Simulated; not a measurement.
# ZnPtC6N6, a composed functional: a self-consistent calculation at fixed positions

Program: an electronic-structure code (development build), plane waves with its own PAW datasets. The cell is strained, with displaced atoms. It was generated, and needn't be a real material.

## Input

Lengths are in Å, energies in eV and positions fractional. Keys for the starting density, mixing and convergence are left out.

```yaml
crystal:
  lattice:
    - [0.00674121, 5.21234305, 5.30250795]
    - [5.23100645, 0.04670827, 5.26254089]
    - [5.29544066, 5.23681019, -0.01772594]
  atoms:
    - { symbol: Zn, position: [0.49635095, 0.50594664, 0.49707494] }
    - { symbol: Pt, position: [0.99385423, 0.99805057, 0.00245783] }
    - { symbol: C, position: [0.19073308, 0.19392578, 0.8076462] }
    - { symbol: C, position: [0.80371516, 0.80162981, 0.19789305] }
    - { symbol: C, position: [0.80783667, 0.18667415, 0.19390771] }
    - { symbol: C, position: [0.18889591, 0.8041188, 0.80830277] }
    - { symbol: C, position: [0.20152225, 0.80153602, 0.18731819] }
    - { symbol: C, position: [0.79977927, 0.1940512, 0.80614249] }
    - { symbol: "N", position: [0.29666766, 0.29279529, 0.70458886] }
    - { symbol: "N", position: [0.70260342, 0.69807053, 0.29667109] }
    - { symbol: "N", position: [0.70287329, 0.29881953, 0.29658883] }
    - { symbol: "N", position: [0.28465724, 0.71206227, 0.7020746] }
    - { symbol: "N", position: [0.29502729, 0.70211572, 0.29491616] }
    - { symbol: "N", position: [0.71495659, 0.29213998, 0.69922234] }
kpoints:
  mp_grid: { grid: [3, 3, 3], shift: [0.5, 0.0, 0.5] }
magnetization:
  spin_polarized: false
scf:
  occupations: { method: methfessel_paxton, width: 0.0432 }
  lower_state_search: "off"
hamiltonian:
  pseudopotentials: { kind: paw }
  xc: { exchange: r2scan, correlation: pbesol }
basis:
  ecutwfc: 500
```

## Result

- Free energy: -19703.4822 eV per cell, -1407.3916 eV per atom (its zero depends on the PAW datasets)
- Energy extrapolated to zero smearing: -19703.4822 eV per cell
- Valence electrons: 84
- k-points at the start of the run: 14
- Spin: not polarised

Electrons near each atom are the smooth valence density's integral over a sphere (radii in Å: Zn 1.40, Pt 1.40, C 1.06, N 1.02). The spheres may overlap, only waves up to 11 Å⁻¹ are summed, and the values aren't ionic charges.

| Atom | Electrons |
|---|---|
| Zn 1 | 11.35 |
| Pt 2 | 17.66 |
| C 3 | 4.95 |
| C 4 | 4.98 |
| C 5 | 4.82 |
| C 6 | 5.16 |
| C 7 | 5.15 |
| C 8 | 5.37 |
| N 9 | 5.54 |
| N 10 | 5.56 |
| N 11 | 5.42 |
| N 12 | 5.66 |
| N 13 | 5.66 |
| N 14 | 5.79 |

Long-wave Fourier components of the smooth valence density, as its integral over the cell times exp(-iG·r), in electrons:

| h k l | d, Å | Re | Im |
|---|---|---|---|
| 0 0 1 | 6.104 | 4.05 | -0.47 |
| 1 1 1 | 6.077 | 3.84 | 0.59 |
| 1 0 0 | 6.065 | 4.51 | 0.40 |
| 0 1 0 | 6.004 | 4.11 | 0.66 |
| 1 1 0 | 5.291 | 43.7 | 0.47 |
| 0 1 1 | 5.259 | 43.7 | 0.63 |
| 1 0 1 | 5.201 | 43.2 | 1.18 |
| 1 0 -1 | 3.751 | 13.9 | -0.29 |
| 1 1 2 | 3.724 | 13.9 | 0.07 |
| 2 1 1 | 3.717 | 13.3 | 1.54 |
| 1 2 1 | 3.710 | 14.0 | 0.16 |
| 0 1 -1 | 3.701 | 13.7 | -0.59 |
| 1 -1 0 | 3.673 | 13.2 | 0.68 |
| 1 1 -1 | 3.194 | 3.33 | 1.09 |

This state isn't known to be the ground state.
